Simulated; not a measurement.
# Hg3O6Rb6, r2SCAN: a self-consistent calculation at fixed positions

Program: an electronic-structure code (development build), plane waves with its own PAW datasets. The cell is a slab in vacuum. It was generated, and needn't be a real material.

## Input

Lengths are in Å, energies in eV and positions fractional. Keys for the starting density, mixing and convergence are left out.

```yaml
crystal:
  lattice:
    - [7.704322, 0.0, 0.0]
    - [1.136513, 3.931608, 0.0]
    - [0.0, 0.0, 28.13260978]
  atoms:
    - { symbol: Hg, position: [0.999511, 0.006144, 0.30214047] }
    - { symbol: Hg, position: [0.189458, 0.897071, 0.43842629] }
    - { symbol: Hg, position: [0.326109, 0.854114, 0.58597503] }
    - { symbol: O, position: [0.749823, 0.081821, 0.32128143] }
    - { symbol: O, position: [0.924324, 0.050441, 0.45815266] }
    - { symbol: O, position: [0.079107, 0.962081, 0.59972386] }
    - { symbol: O, position: [0.410824, 0.818098, 0.41987575] }
    - { symbol: O, position: [0.587551, 0.699675, 0.56136856] }
    - { symbol: O, position: [0.757738, 0.682972, 0.69785953] }
    - { symbol: Rb, position: [0.381456, 0.328994, 0.34868737] }
    - { symbol: Rb, position: [0.57178, 0.253815, 0.48448367] }
    - { symbol: Rb, position: [0.716283, 0.154966, 0.62790535] }
    - { symbol: Rb, position: [0.788227, 0.626613, 0.39215626] }
    - { symbol: Rb, position: [0.957923, 0.598069, 0.5381831] }
    - { symbol: Rb, position: [0.108793, 0.448757, 0.67617261] }
kpoints:
  mp_grid: { grid: [3, 5, 1], shift: [0.0, 0.0, 0.0] }
magnetization:
  spin_polarized: false
scf:
  occupations: { method: methfessel_paxton, width: 0.0629 }
  lower_state_search: "off"
hamiltonian:
  pseudopotentials: { kind: paw }
  xc: r2scan
efield:
  axis: 3
  dipole_correction: true
basis:
  ecutwfc: 500
```

## Result

- Free energy: -64557.7352 eV per cell, -4303.8490 eV per atom (its zero depends on the PAW datasets)
- Energy extrapolated to zero smearing: -64557.7327 eV per cell
- Valence electrons: 150
- k-points at the start of the run: 8
- Spin: not polarised

Electrons near each atom are the smooth valence density's integral over a sphere (radii in Å: Hg 1.40, O 0.95, Rb 1.40). The spheres may overlap, only waves up to 11 Å⁻¹ are summed, and the values aren't ionic charges.

| Atom | Electrons |
|---|---|
| Hg 1 | 18.69 |
| Hg 2 | 19.32 |
| Hg 3 | 18.95 |
| O 4 | 5.57 |
| O 5 | 5.59 |
| O 6 | 5.69 |
| O 7 | 5.85 |
| O 8 | 5.56 |
| O 9 | 5.35 |
| Rb 10 | 7.47 |
| Rb 11 | 7.49 |
| Rb 12 | 7.49 |
| Rb 13 | 7.50 |
| Rb 14 | 7.50 |
| Rb 15 | 7.48 |

Long-wave Fourier components of the smooth valence density, as its integral over the cell times exp(-iG·r), in electrons:

| h k l | d, Å | Re | Im |
|---|---|---|---|
| 0 0 1 | 28.133 | -108 | -11.7 |
| 0 0 2 | 14.066 | 23.3 | 6.31 |
| 0 0 3 | 9.377 | 26.2 | 8.43 |
| 1 0 0 | 7.401 | 18.4 | -10.7 |
| 1 0 1 | 7.158 | -4.89 | 1.57 |
| 1 0 -1 | 7.158 | -5.73 | 25.1 |
| 0 0 4 | 7.033 | -20.0 | -10.5 |
| 1 0 2 | 6.550 | -16.1 | -6.63 |
| 1 0 -2 | 6.550 | -13.8 | -24.0 |
| 1 0 3 | 5.810 | 13.3 | 8.85 |
| 1 0 -3 | 5.810 | 12.5 | 5.88 |
| 0 0 5 | 5.627 | 2.43 | -6.15 |
| 1 0 4 | 5.098 | 13.1 | 8.75 |
| 1 0 -4 | 5.098 | 6.20 | 9.59 |

This state isn't known to be the ground state.
